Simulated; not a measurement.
# ScBi2, r2SCAN: a self-consistent calculation at fixed positions

Program: an electronic-structure code (development build), plane waves with its own PAW datasets. The cell is a known structure type with other elements put in, at an estimated volume. It was generated, and needn't be a real material.

## Input

Lengths are in Å, energies in eV and positions fractional. Keys for the starting density, mixing and convergence are left out.

```yaml
crystal:
  lattice:
    - [0.0, 3.259881, 3.259881]
    - [3.259881, 0.0, 3.259881]
    - [3.259881, 3.259881, 0.0]
  atoms:
    - { symbol: Sc, position: [0.0, 0.0, 0.0] }
    - { symbol: Bi, position: [0.25, 0.25, 0.25] }
    - { symbol: Bi, position: [0.75, 0.75, 0.75] }
kpoints:
  mp_grid: { grid: [5, 5, 5], shift: [0.0, 0.0, 0.0] }
magnetization:
  spin_polarized: false
scf:
  occupations: { method: fermi_dirac }
  lower_state_search: "off"
hamiltonian:
  pseudopotentials: { kind: paw }
  xc: r2scan
basis:
  ecutwfc: 500
```

## Result

- Free energy: -26961.6886 eV per cell, -8987.2295 eV per atom (its zero depends on the PAW datasets)
- Energy extrapolated to zero smearing: -26961.6314 eV per cell
- Valence electrons: 41
- k-points at the start of the run: 10
- Spin: not polarised

Electrons near each atom are the smooth valence density's integral over a sphere (radii in Å: Sc 1.40, Bi 1.40). The spheres may overlap, only waves up to 11 Å⁻¹ are summed, and the values aren't ionic charges.

| Atom | Electrons |
|---|---|
| Sc 1 | 9.96 |
| Bi 2 | 13.16 |
| Bi 3 | 13.16 |

Long-wave Fourier components of the smooth valence density, as its integral over the cell times exp(-iG·r), in electrons:

| h k l | d, Å | Re | Im |
|---|---|---|---|
| 0 0 1 | 3.764 | 7.53 | 0.00 |
| 0 1 0 | 3.764 | 7.53 | 0.00 |
| 1 0 0 | 3.764 | 7.53 | 0.00 |
| 1 1 1 | 3.764 | 7.53 | 0.00 |
| 0 1 1 | 3.260 | -10.5 | 0.00 |
| 1 0 1 | 3.260 | -10.5 | 0.00 |
| 1 1 0 | 3.260 | -10.5 | 0.00 |
| 0 1 -1 | 2.305 | 16.0 | 0.00 |
| 1 0 -1 | 2.305 | 16.0 | 0.00 |
| 1 1 2 | 2.305 | 16.0 | 0.00 |
| 1 2 1 | 2.305 | 16.0 | 0.00 |
| 1 -1 0 | 2.305 | 16.0 | 0.00 |
| 2 1 1 | 2.305 | 16.0 | 0.00 |
| 0 1 2 | 1.966 | 3.95 | 0.00 |

This state isn't known to be the ground state.
